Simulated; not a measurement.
# PbSe2Ir2, PBE: a self-consistent calculation at fixed positions

Program: an electronic-structure code (development build), plane waves with its own PAW datasets. The cell is a known structure type with other elements put in, at an estimated volume. It was generated, and needn't be a real material.

## Input

Lengths are in Å, energies in eV and positions fractional. Keys for the starting density, mixing and convergence are left out.

```yaml
crystal:
  lattice:
    - [0.0, 3.91662, 0.0]
    - [3.91662, 0.0, 0.0]
    - [1.95831, 1.95831, -6.869521]
  atoms:
    - { symbol: Pb, position: [0.0, 0.0, 0.0] }
    - { symbol: Se, position: [0.3537, 0.3537, 0.2926] }
    - { symbol: Se, position: [0.6463, 0.6463, 0.7074] }
    - { symbol: Ir, position: [0.75, 0.25, 0.5], spin: 1, spin_axis: [-0.67913, 0.45458, 0.57632] }
    - { symbol: Ir, position: [0.25, 0.75, 0.5], spin: 1, spin_axis: [-0.01249, -0.75452, -0.65616] }
kpoints:
  mp_grid: { grid: [5, 5, 3], shift: [0.5, 0.5, 0.5] }
magnetization:
  noncollinear: true
  spin_orbit: false
scf:
  occupations: { method: fermi_dirac, width: 0.0419 }
hamiltonian:
  pseudopotentials: { kind: paw }
  xc: pbe
basis:
  ecutwfc: 420
```

## Result

- Free energy: -46713.8804 eV per cell, -9342.7761 eV per atom (its zero depends on the PAW datasets)
- Energy extrapolated to zero smearing: -46713.8717 eV per cell
- Valence electrons: 80
- k-points at the start of the run: 24
- Spin: spinor wavefunctions, with every site's spin moment under 0.01 μB

Electrons near each atom are the smooth valence density's integral over a sphere (radii in Å: Pb 1.40, Se 1.40, Ir 1.40). The spheres may overlap, only waves up to 11 Å⁻¹ are summed, and the values aren't ionic charges.

| Atom | Electrons |
|---|---|
| Pb 1 | 11.83 |
| Se 2 | 15.44 |
| Se 3 | 15.44 |
| Ir 4 | 16.31 |
| Ir 5 | 16.31 |

Long-wave Fourier components of the smooth valence density, as its integral over the cell times exp(-iG·r), in electrons:

| h k l | d, Å | Re | Im |
|---|---|---|---|
| 0 0 1 | 6.870 | -26.0 | 0.00 |
| 0 1 0 | 3.767 | -5.82 | 0.00 |
| 0 1 1 | 3.767 | -5.81 | 0.00 |
| 1 0 0 | 3.767 | -5.82 | 0.00 |
| 1 0 1 | 3.767 | -5.81 | 0.00 |
| 0 0 2 | 3.435 | 10.8 | 0.00 |
| 0 1 2 | 2.977 | 27.3 | 0.00 |
| 0 1 -1 | 2.977 | 27.3 | 0.00 |
| 1 0 2 | 2.977 | 27.3 | 0.00 |
| 1 0 -1 | 2.977 | 27.3 | 0.00 |
| 1 1 1 | 2.769 | 8.94 | 0.00 |
| 1 -1 0 | 2.769 | 8.93 | 0.00 |
| 1 1 0 | 2.569 | 17.8 | 0.00 |
| 1 1 2 | 2.569 | 17.8 | 0.00 |

This state isn't known to be the ground state.
